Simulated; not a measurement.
# Mn2O2, PBE: a self-consistent calculation at fixed positions

Program: an electronic-structure code (development build), plane waves with its own PAW datasets. The cell is a known structure type with other elements put in, at an estimated volume. It was generated, and needn't be a real material.

## Input

Lengths are in Å, energies in eV and positions fractional. Keys for the starting density, mixing and convergence are left out.

```yaml
crystal:
  lattice:
    - [1.590221, 2.75434, 0.0]
    - [-1.590221, 2.75434, 0.0]
    - [0.0, 0.0, 5.094931]
  atoms:
    - { symbol: Mn, position: [0.3333, 0.3334, 0.0], spin: 3.15, spin_axis: [0.0, 0.0, 1.0] }
    - { symbol: Mn, position: [0.6666, 0.6667, 0.5], spin: 3.15, spin_axis: [0.58917, 0.0, -0.80801] }
    - { symbol: O, position: [0.3333, 0.3334, 0.3823] }
    - { symbol: O, position: [0.6666, 0.6667, 0.8823] }
kpoints:
  mp_grid: { grid: [6, 6, 4], shift: [0.0, 0.0, 0.0] }
magnetization:
  noncollinear: true
  spin_orbit: false
scf:
  occupations: { method: fermi_dirac }
hamiltonian:
  pseudopotentials: { kind: paw }
  xc: pbe
basis:
  ecutwfc: 420
```

## Result

The moments were held by a constraint that the input above leaves out: spin_locking {"lock_directions": true}.

- Free energy: -8932.1663 eV per cell, -2233.0416 eV per atom (its zero depends on the PAW datasets)
- Energy extrapolated to zero smearing: -8932.1495 eV per cell
- Valence electrons: 42
- k-points at the start of the run: 39
- Spin: spinor wavefunctions
- Total spin moment of the cell: about (2.7, 0.0, 0.9) μB

Electrons near each atom are the smooth valence density's integral over a sphere (radii in Å: Mn 1.40, O 0.95). The spheres may overlap, only waves up to 11 Å⁻¹ are summed, and the values aren't ionic charges. The spin moments are the program's own, under a smooth weight round each atom that overlaps its neighbours', so an atom can show some of a neighbour's spin and they needn't add up to the total.

| Atom | Electrons | Spin moment (x, y, z), μB |
|---|---|---|
| Mn 1 | 15.06 | 0.02, 0.00, 3.79 |
| Mn 2 | 15.06 | 2.25, 0.00, -3.05 |
| O 3 | 5.83 | 0.47, 0.00, -0.38 |
| O 4 | 5.83 | 0.15, 0.00, 0.59 |

Long-wave Fourier components of the smooth valence density, as its integral over the cell times exp(-iG·r), in electrons:

| h k l | d, Å | Re | Im |
|---|---|---|---|
| 0 1 0 | 2.754 | -14.1 | 0.00 |
| 1 0 0 | 2.754 | -14.1 | 0.00 |
| 1 1 0 | 2.754 | -14.1 | 0.00 |
| 0 0 2 | 2.547 | 19.4 | 7.90 |
| 0 1 1 | 2.423 | -4.45 | -10.7 |
| 0 1 -1 | 2.423 | 4.45 | -10.7 |
| 1 0 1 | 2.423 | -4.45 | -10.7 |
| 1 0 -1 | 2.423 | 4.45 | -10.7 |
| 1 1 1 | 2.423 | 4.45 | 10.7 |
| 1 1 -1 | 2.423 | -4.45 | 10.7 |
| 0 1 2 | 1.870 | -7.34 | -2.72 |
| 0 1 -2 | 1.870 | -7.34 | 2.73 |
| 1 0 2 | 1.870 | -7.34 | -2.73 |
| 1 0 -2 | 1.870 | -7.34 | 2.72 |
